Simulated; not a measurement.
# Sr4Sn2S8, PBEsol: a self-consistent calculation at fixed positions

Program: an electronic-structure code (development build), plane waves with its own PAW datasets. The cell is a slab in vacuum. It was generated, and needn't be a real material.

## Input

Lengths are in Å, energies in eV and positions fractional. Keys for the starting density, mixing and convergence are left out.

```yaml
crystal:
  lattice:
    - [9.841456, 0.0, 0.0]
    - [-0.060437, 6.314341, 0.0]
    - [0.0, 0.0, 15.025995]
  atoms:
    - { symbol: Sr, position: [0.990492, 0.073552, 0.10814] }
    - { symbol: Sr, position: [0.494388, 0.093939, 0.107556] }
    - { symbol: Sr, position: [0.760937, 0.197171, 0.370365] }
    - { symbol: Sr, position: [0.229714, 0.660039, 0.214092] }
    - { symbol: Sn, position: [0.752896, 0.744131, 0.212554] }
    - { symbol: Sn, position: [0.242922, 0.112633, 0.382145] }
    - { symbol: S, position: [0.941489, 0.852485, 0.286979] }
    - { symbol: S, position: [0.068934, 0.580098, 0.062382] }
    - { symbol: S, position: [0.539331, 0.871462, 0.27491] }
    - { symbol: S, position: [0.425645, 0.575316, 0.062956] }
    - { symbol: S, position: [0.754327, 0.352127, 0.183935] }
    - { symbol: S, position: [0.25203, 0.225172, 0.237445] }
    - { symbol: S, position: [0.759548, 0.910079, 0.057239] }
    - { symbol: S, position: [0.241872, 0.06541, 0.012384] }
kpoints:
  mp_grid: { grid: [2, 3, 1], shift: [0.0, 0.0, 0.0] }
magnetization:
  spin_polarized: false
scf:
  occupations: { method: fermi_dirac }
hamiltonian:
  pseudopotentials: { kind: paw }
  xc: pbesol
basis:
  ecutwfc: 420
```

## Result

- Free energy: -32956.0881 eV per cell, -2354.0063 eV per atom (its zero depends on the PAW datasets)
- Energy extrapolated to zero smearing: -32955.8939 eV per cell
- Valence electrons: 116
- k-points at the start of the run: 4
- Spin: not polarised

Electrons near each atom are the smooth valence density's integral over a sphere (radii in Å: Sr 1.40, Sn 1.40, S 1.32). The spheres may overlap, only waves up to 11 Å⁻¹ are summed, and the values aren't ionic charges.

| Atom | Electrons |
|---|---|
| Sr 1 | 8.10 |
| Sr 2 | 8.02 |
| Sr 3 | 7.94 |
| Sr 4 | 8.05 |
| Sn 5 | 12.39 |
| Sn 6 | 12.20 |
| S 7 | 5.38 |
| S 8 | 5.00 |
| S 9 | 5.25 |
| S 10 | 4.97 |
| S 11 | 5.21 |
| S 12 | 5.35 |
| S 13 | 5.26 |
| S 14 | 5.01 |

Long-wave Fourier components of the smooth valence density, as its integral over the cell times exp(-iG·r), in electrons:

| h k l | d, Å | Re | Im |
|---|---|---|---|
| 0 0 1 | 15.026 | 26.8 | -80.2 |
| 1 0 0 | 9.841 | 3.13 | -1.64 |
| 1 0 1 | 8.232 | 4.19 | -0.75 |
| 1 0 -1 | 8.232 | -4.50 | 3.32 |
| 0 0 2 | 7.513 | -16.6 | -17.7 |
| 0 1 0 | 6.314 | 25.0 | -0.10 |
| 1 0 2 | 5.972 | 7.38 | -10.2 |
| 1 0 -2 | 5.972 | -7.58 | -11.6 |
| 0 1 1 | 5.821 | 2.74 | -4.61 |
| 0 1 -1 | 5.821 | -5.05 | 24.5 |
| 1 -1 0 | 5.338 | 11.7 | -2.36 |
| 1 1 0 | 5.292 | -11.0 | 0.30 |
| 1 -1 1 | 5.030 | 0.61 | -2.71 |
| 1 -1 -1 | 5.030 | 1.98 | 13.6 |

This state isn't known to be the ground state.
